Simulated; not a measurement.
# S2Ag3Cs, a composed functional: a self-consistent calculation at fixed positions

Program: an electronic-structure code (development build), plane waves with its own PAW datasets. The cell is a known structure type with other elements put in, then strained and with its atoms displaced. It was generated, and needn't be a real material.

## Input

Lengths are in Å, energies in eV and positions fractional. Keys for the starting density, mixing and convergence are left out.

```yaml
crystal:
  lattice:
    - [6.362865, 0.142748, 0.081229]
    - [-3.057809, 5.34182, 0.043567]
    - [0.066641, 0.079747, 5.069944]
  atoms:
    - { symbol: S, position: [0.67333, 0.35213, 0.283095] }
    - { symbol: S, position: [0.328658, 0.685322, 0.700342] }
    - { symbol: Ag, position: [0.507675, 0.020425, 0.007253] }
    - { symbol: Ag, position: [0.017812, 0.496234, 0.038761] }
    - { symbol: Ag, position: [0.531219, 0.525361, 0.02497] }
    - { symbol: Cs, position: [0.018632, 0.989791, 0.479549] }
kpoints:
  mp_grid: { grid: [3, 4, 4], shift: [0.5, 0.5, 0.5] }
magnetization:
  spin_polarized: false
scf:
  occupations: { method: fermi_dirac }
  lower_state_search: "off"
hamiltonian:
  pseudopotentials: { kind: paw }
  xc: { exchange: b88, correlation: lyp }
basis:
  ecutwfc: 420
```

## Result

- Free energy: -30322.3506 eV per cell, -5053.7251 eV per atom (its zero depends on the PAW datasets)
- Energy extrapolated to zero smearing: -30322.3506 eV per cell
- Valence electrons: 78
- k-points at the start of the run: 24
- Spin: not polarised

Electrons near each atom are the smooth valence density's integral over a sphere (radii in Å: S 1.32, Ag 1.40, Cs 1.40). The spheres may overlap, only waves up to 11 Å⁻¹ are summed, and the values aren't ionic charges.

| Atom | Electrons |
|---|---|
| S 1 | 5.69 |
| S 2 | 5.32 |
| Ag 3 | 18.14 |
| Ag 4 | 18.20 |
| Ag 5 | 18.23 |
| Cs 6 | 6.68 |

Long-wave Fourier components of the smooth valence density, as the integral over the cell of the density times exp(-iG·r), in electrons:

| h k l | d, Å | Re | Im |
|---|---|---|---|
| 1 0 0 | 5.590 | -14.8 | 1.48 |
| 0 1 0 | 5.407 | -15.1 | 1.08 |
| 1 -1 0 | 5.376 | -15.4 | -1.35 |
| 0 0 1 | 5.067 | 39.8 | -8.03 |
| 1 0 1 | 3.826 | -11.8 | 1.61 |
| 0 1 1 | 3.755 | -22.9 | 4.63 |
| 1 -1 1 | 3.698 | -22.6 | 1.45 |
| 1 0 -1 | 3.686 | -23.6 | 3.82 |
| 1 -1 -1 | 3.676 | -11.5 | 0.07 |
| 0 1 -1 | 3.642 | -11.3 | -5.76 |
| 1 1 0 | 3.197 | -4.65 | -2.01 |
| 2 -1 0 | 3.178 | -3.51 | 6.31 |
| 1 -2 0 | 3.077 | -4.31 | -5.78 |
| 2 0 0 | 2.795 | 34.5 | -8.96 |

This state isn't known to be the ground state.
